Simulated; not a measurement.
# F6YCs2Na, PBE: a self-consistent calculation at fixed positions

Program: an electronic-structure code (development build), plane waves with its own PAW datasets. The cell is strained, with displaced atoms. It was generated, and needn't be a real material.

## Input

Lengths are in Å, energies in eV and positions fractional. Keys for the starting density, mixing and convergence are left out.

```yaml
crystal:
  lattice:
    - [0.02296, 4.474989, 4.49971]
    - [4.511672, 0.015682, 4.506989]
    - [4.520719, 4.491313, 0.006635]
  atoms:
    - { symbol: F, position: [0.730105, 0.244669, 0.270907] }
    - { symbol: F, position: [0.261029, 0.766521, 0.216048] }
    - { symbol: F, position: [0.264961, 0.748686, 0.750668] }
    - { symbol: F, position: [0.744707, 0.235688, 0.770776] }
    - { symbol: F, position: [0.233012, 0.259929, 0.75302] }
    - { symbol: F, position: [0.765777, 0.748488, 0.24183] }
    - { symbol: "Y", position: [0.016756, 0.009668, 0.991801] }
    - { symbol: Cs, position: [0.248044, 0.261944, 0.236958] }
    - { symbol: Cs, position: [0.743025, 0.745429, 0.76183] }
    - { symbol: Na, position: [0.485922, 0.495685, 0.508613] }
kpoints:
  mp_grid: { grid: [4, 4, 4], shift: [0.0, 0.0, 0.0] }
magnetization:
  spin_polarized: false
scf:
  occupations: { method: cold, width: 0.0256 }
  lower_state_search: "off"
hamiltonian:
  pseudopotentials: { kind: paw }
  xc: pbe
basis:
  ecutwfc: 420
```

## Result

- Free energy: -21543.0603 eV per cell, -2154.3060 eV per atom (its zero depends on the PAW datasets)
- Energy extrapolated to zero smearing: -21543.0603 eV per cell
- Valence electrons: 80
- k-points at the start of the run: 36
- Spin: not polarised

Electrons near each atom are the smooth valence density's integral over a sphere (radii in Å: F 0.96, Y 1.40, Cs 1.40, Na 1.40). The spheres may overlap, only waves up to 11 Å⁻¹ are summed, and the values aren't ionic charges.

| Atom | Electrons |
|---|---|
| F 1 | 6.70 |
| F 2 | 6.73 |
| F 3 | 6.70 |
| F 4 | 6.71 |
| F 5 | 6.74 |
| F 6 | 6.69 |
| Y 7 | 9.03 |
| Cs 8 | 6.71 |
| Cs 9 | 6.71 |
| Na 10 | 8.47 |

Long-wave Fourier components of the smooth valence density, as its integral over the cell times exp(-iG·r), in electrons:

| h k l | d, Å | Re | Im |
|---|---|---|---|
| 1 1 1 | 5.206 | 1.48 | -1.34 |
| 0 0 1 | 5.196 | 2.95 | 0.96 |
| 0 1 0 | 5.182 | 0.46 | -0.65 |
| 1 0 0 | 5.170 | -0.86 | -1.44 |
| 0 1 1 | 4.505 | 17.1 | 0.85 |
| 1 1 0 | 4.500 | 16.8 | 0.05 |
| 1 0 1 | 4.475 | 17.3 | -1.19 |
| 1 2 1 | 3.188 | 7.61 | 0.14 |
| 1 1 2 | 3.186 | 7.99 | 0.38 |
| 1 0 -1 | 3.179 | 7.54 | -1.21 |
| 0 1 -1 | 3.173 | 7.93 | 1.79 |
| 2 1 1 | 3.173 | 7.40 | -0.09 |
| 1 -1 0 | 3.163 | 7.53 | 1.03 |
| 1 2 2 | 2.722 | -0.98 | -0.74 |

This state isn't known to be the ground state.
